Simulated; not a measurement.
# Si4Ta4Pt4, r2SCAN: a self-consistent calculation at fixed positions

Program: an electronic-structure code (development build), plane waves with its own PAW datasets. The cell is a known structure type with other elements put in, at an estimated volume. It was generated, and needn't be a real material.

## Input

Lengths are in Å, energies in eV and positions fractional. Keys for the starting density, mixing and convergence are left out.

```yaml
crystal:
  lattice:
    - [6.543272, 0.0, 0.0]
    - [0.0, 3.851341, 0.0]
    - [0.0, 0.0, 7.501225]
  atoms:
    - { symbol: Si, position: [0.7788, 0.25, 0.6345] }
    - { symbol: Si, position: [0.7212, 0.75, 0.1345] }
    - { symbol: Si, position: [0.2788, 0.25, 0.8655] }
    - { symbol: Si, position: [0.2212, 0.75, 0.3655] }
    - { symbol: Ta, position: [0.0263, 0.25, 0.1728] }
    - { symbol: Ta, position: [0.4737, 0.75, 0.6728] }
    - { symbol: Ta, position: [0.5263, 0.25, 0.3272] }
    - { symbol: Ta, position: [0.9737, 0.75, 0.8272] }
    - { symbol: Pt, position: [0.1473, 0.25, 0.5659] }
    - { symbol: Pt, position: [0.3527, 0.75, 0.0659] }
    - { symbol: Pt, position: [0.6473, 0.25, 0.9341] }
    - { symbol: Pt, position: [0.8527, 0.75, 0.4341] }
kpoints:
  mp_grid: { grid: [3, 5, 3], shift: [0.5, 0.0, 0.0] }
magnetization:
  spin_polarized: false
scf:
  occupations: { method: fermi_dirac }
  lower_state_search: "off"
hamiltonian:
  pseudopotentials: { kind: paw }
  xc: r2scan
basis:
  ecutwfc: 500
```

## Result

- Free energy: -92489.0993 eV per cell, -7707.4249 eV per atom (its zero depends on the PAW datasets)
- Energy extrapolated to zero smearing: -92488.9920 eV per cell
- Valence electrons: 140
- k-points at the start of the run: 12
- Spin: not polarised

Electrons near each atom are the smooth valence density's integral over a sphere (radii in Å: Si 1.40, Ta 1.40, Pt 1.40). The spheres may overlap, only waves up to 11 Å⁻¹ are summed, and the values aren't ionic charges.

| Atom | Electrons |
|---|---|
| Si 1 | 3.96 |
| Si 2 | 3.96 |
| Si 3 | 3.96 |
| Si 4 | 3.96 |
| Ta 5 | 11.04 |
| Ta 6 | 11.04 |
| Ta 7 | 11.04 |
| Ta 8 | 11.04 |
| Pt 9 | 17.34 |
| Pt 10 | 17.34 |
| Pt 11 | 17.34 |
| Pt 12 | 17.34 |

Long-wave Fourier components of the smooth valence density, as its integral over the cell times exp(-iG·r), in electrons:

| h k l | d, Å | Re | Im |
|---|---|---|---|
| 1 0 1 | 4.931 | -15.5 | 0.00 |
| 1 0 -1 | 4.931 | -15.5 | 0.00 |
| 0 0 2 | 3.751 | 15.6 | 0.00 |
| 0 1 1 | 3.426 | -2.61 | 0.00 |
| 0 1 -1 | 3.426 | 2.61 | 0.00 |
| 2 0 0 | 3.272 | 9.11 | 0.00 |
| 1 0 2 | 3.254 | -26.2 | 0.00 |
| 1 0 -2 | 3.254 | 26.2 | 0.00 |
| 1 1 1 | 3.035 | 27.2 | 0.00 |
| 1 1 -1 | 3.035 | 27.2 | 0.00 |
| 1 -1 1 | 3.035 | -27.2 | 0.00 |
| 1 -1 -1 | 3.035 | -27.2 | 0.00 |
| 2 0 1 | 2.999 | 8.20 | 0.00 |
| 2 0 -1 | 2.999 | -8.20 | 0.00 |

This state isn't known to be the ground state.
